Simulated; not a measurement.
# Na4F12, PBE: a self-consistent calculation at fixed positions

Program: an electronic-structure code (development build), plane waves with its own PAW datasets. The cell is a slab in vacuum. It was generated, and needn't be a real material.

## Input

Lengths are in Å, energies in eV and positions fractional. Keys for the starting density, mixing and convergence are left out.

```yaml
crystal:
  lattice:
    - [6.035607, 0.0, 0.0]
    - [0.09844, 6.475041, 0.0]
    - [0.0, 0.0, 20.16113775]
  atoms:
    - { symbol: Na, position: [0.387311, 0.274528, 0.57302764] }
    - { symbol: Na, position: [0.106104, 0.726018, 0.46404267] }
    - { symbol: Na, position: [0.864474, 0.270279, 0.43915104] }
    - { symbol: Na, position: [0.604403, 0.766103, 0.54298134] }
    - { symbol: F, position: [0.199464, 0.08009, 0.42160319] }
    - { symbol: F, position: [0.368527, 0.953164, 0.52957025] }
    - { symbol: F, position: [0.667681, 0.511545, 0.57839681] }
    - { symbol: F, position: [0.819536, 0.545643, 0.4800403] }
    - { symbol: F, position: [0.810557, 0.946424, 0.47227277] }
    - { symbol: F, position: [0.694206, 0.100711, 0.57076022] }
    - { symbol: F, position: [0.356362, 0.603487, 0.52931956] }
    - { symbol: F, position: [0.176736, 0.493163, 0.43187568] }
    - { symbol: F, position: [0.515756, 0.272124, 0.47060741] }
    - { symbol: F, position: [0.911119, 0.766722, 0.57600503] }
    - { symbol: F, position: [0.031761, 0.281479, 0.53032036] }
    - { symbol: F, position: [0.491005, 0.746653, 0.42406669] }
kpoints:
  mp_grid: { grid: [3, 3, 1], shift: [0.0, 0.0, 0.0] }
magnetization:
  spin_polarized: false
scf:
  occupations: { method: gaussian, width: 0.0905 }
  lower_state_search: "off"
hamiltonian:
  pseudopotentials: { kind: paw }
  xc: pbe
efield:
  axis: 3
  dipole_correction: true
basis:
  ecutwfc: 420
```

## Result

- Free energy: -15623.1992 eV per cell, -976.4500 eV per atom (its zero depends on the PAW datasets)
- Energy extrapolated to zero smearing: -15623.0860 eV per cell
- Valence electrons: 120
- k-points at the start of the run: 5
- Spin: not polarised

Electrons near each atom are the smooth valence density's integral over a sphere (radii in Å: Na 1.40, F 0.96). The spheres may overlap, only waves up to 11 Å⁻¹ are summed, and the values aren't ionic charges.

| Atom | Electrons |
|---|---|
| Na 1 | 8.46 |
| Na 2 | 9.42 |
| Na 3 | 8.69 |
| Na 4 | 9.88 |
| F 5 | 6.39 |
| F 6 | 6.49 |
| F 7 | 6.47 |
| F 8 | 6.48 |
| F 9 | 6.46 |
| F 10 | 6.42 |
| F 11 | 6.51 |
| F 12 | 6.51 |
| F 13 | 6.42 |
| F 14 | 6.43 |
| F 15 | 6.44 |
| F 16 | 6.36 |

Long-wave Fourier components of the smooth valence density, as its integral over the cell times exp(-iG·r), in electrons:

| h k l | d, Å | Re | Im |
|---|---|---|---|
| 0 0 1 | 20.161 | -112 | 1.61 |
| 0 0 2 | 10.081 | 89.7 | -2.68 |
| 0 0 3 | 6.720 | -58.4 | 2.85 |
| 0 1 0 | 6.475 | -5.44 | 3.41 |
| 0 1 1 | 6.165 | 4.66 | -3.86 |
| 0 1 -1 | 6.165 | 5.59 | -3.30 |
| 1 0 0 | 6.035 | -5.79 | 5.04 |
| 1 0 1 | 5.782 | -1.37 | -11.4 |
| 1 0 -1 | 5.782 | 11.7 | 1.88 |
| 0 1 2 | 5.448 | -3.24 | 4.19 |
| 0 1 -2 | 5.448 | -5.24 | 3.91 |
| 1 0 2 | 5.178 | 7.38 | 16.3 |
| 1 0 -2 | 5.178 | -14.3 | -8.40 |
| 0 0 4 | 5.040 | 24.8 | -2.04 |

This state isn't known to be the ground state.
